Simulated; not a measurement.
# N2Zn2Li2, a composed functional: a self-consistent calculation at fixed positions

Program: an electronic-structure code (development build), plane waves with its own PAW datasets. The cell is strained, with displaced atoms. It was generated, and needn't be a real material.

## Input

Lengths are in Å, energies in eV and positions fractional. Keys for the starting density, mixing and convergence are left out.

```yaml
crystal:
  lattice:
    - [-2.482773, 0.014225, 2.474626]
    - [2.503079, 0.005718, 2.494931]
    - [-0.008507, 5.037107, 0.019943]
  atoms:
    - { symbol: "N", position: [0.958667, 0.003251, 0.984917] }
    - { symbol: "N", position: [0.53347, 0.540374, 0.4023] }
    - { symbol: Zn, position: [0.048324, 0.402763, 0.74079] }
    - { symbol: Zn, position: [0.505318, 0.982761, 0.276558] }
    - { symbol: Li, position: [0.991222, 0.484308, 0.274618] }
    - { symbol: Li, position: [0.542931, 0.117592, 0.681862] }
kpoints:
  mp_grid: { grid: [3, 3, 2], shift: [0, 0, 0] }
magnetization:
  spin_polarized: false
scf:
  occupations: { method: fermi_dirac }
hamiltonian:
  pseudopotentials: { kind: paw }
  xc:
    exchange: pbe
    correlation: pbe
    exx: { coeff: 0.383, omega: 0.241 }
basis:
  ecutwfc: 420
```

## Result

The hybrid ran on the mesh above. Its free energy and density were then corrected to a 5×5×4 mesh, by adding the change that a PBE run showed between the two meshes.

- Free energy: -7812.9533 eV per cell, -1302.1589 eV per atom (its zero depends on the PAW datasets)
- Valence electrons: 40
- k-points at the start of the run: 10
- Spin: not polarised

Electrons near each atom are the smooth valence density's integral over a sphere (radii in Å: N 1.02, Zn 1.40, Li 1.40). The spheres may overlap, only waves up to 11 Å⁻¹ are summed, and the values aren't ionic charges.

| Atom | Electrons |
|---|---|
| N 1 | 4.77 |
| N 2 | 5.05 |
| Zn 3 | 11.51 |
| Zn 4 | 12.24 |
| Li 5 | 4.12 |
| Li 6 | 3.86 |

Long-wave Fourier components of the smooth valence density, as the integral over the cell of the density times exp(-iG·r), in electrons:

| h k l | d, Å | Re | Im |
|---|---|---|---|
| 0 0 1 | 5.037 | -2.79 | -2.26 |
| 0 1 0 | 3.534 | 1.14 | -4.92 |
| 1 0 0 | 3.505 | -0.40 | 0.10 |
| 0 1 1 | 2.897 | 12.0 | -9.61 |
| 0 1 -1 | 2.889 | -2.15 | 9.39 |
| 1 0 1 | 2.888 | 10.1 | 15.0 |
| 1 0 -1 | 2.866 | 4.65 | -14.6 |
| 0 0 2 | 2.518 | -13.6 | 4.19 |
| 1 -1 0 | 2.493 | -9.69 | 7.28 |
| 1 1 0 | 2.485 | -12.0 | -2.34 |
| 1 -1 1 | 2.237 | -1.35 | 2.10 |
| 1 1 1 | 2.235 | 2.15 | 1.12 |
| 1 -1 -1 | 2.231 | 6.43 | -1.29 |
| 1 1 -1 | 2.221 | 3.26 | 1.19 |

This state isn't known to be the ground state.
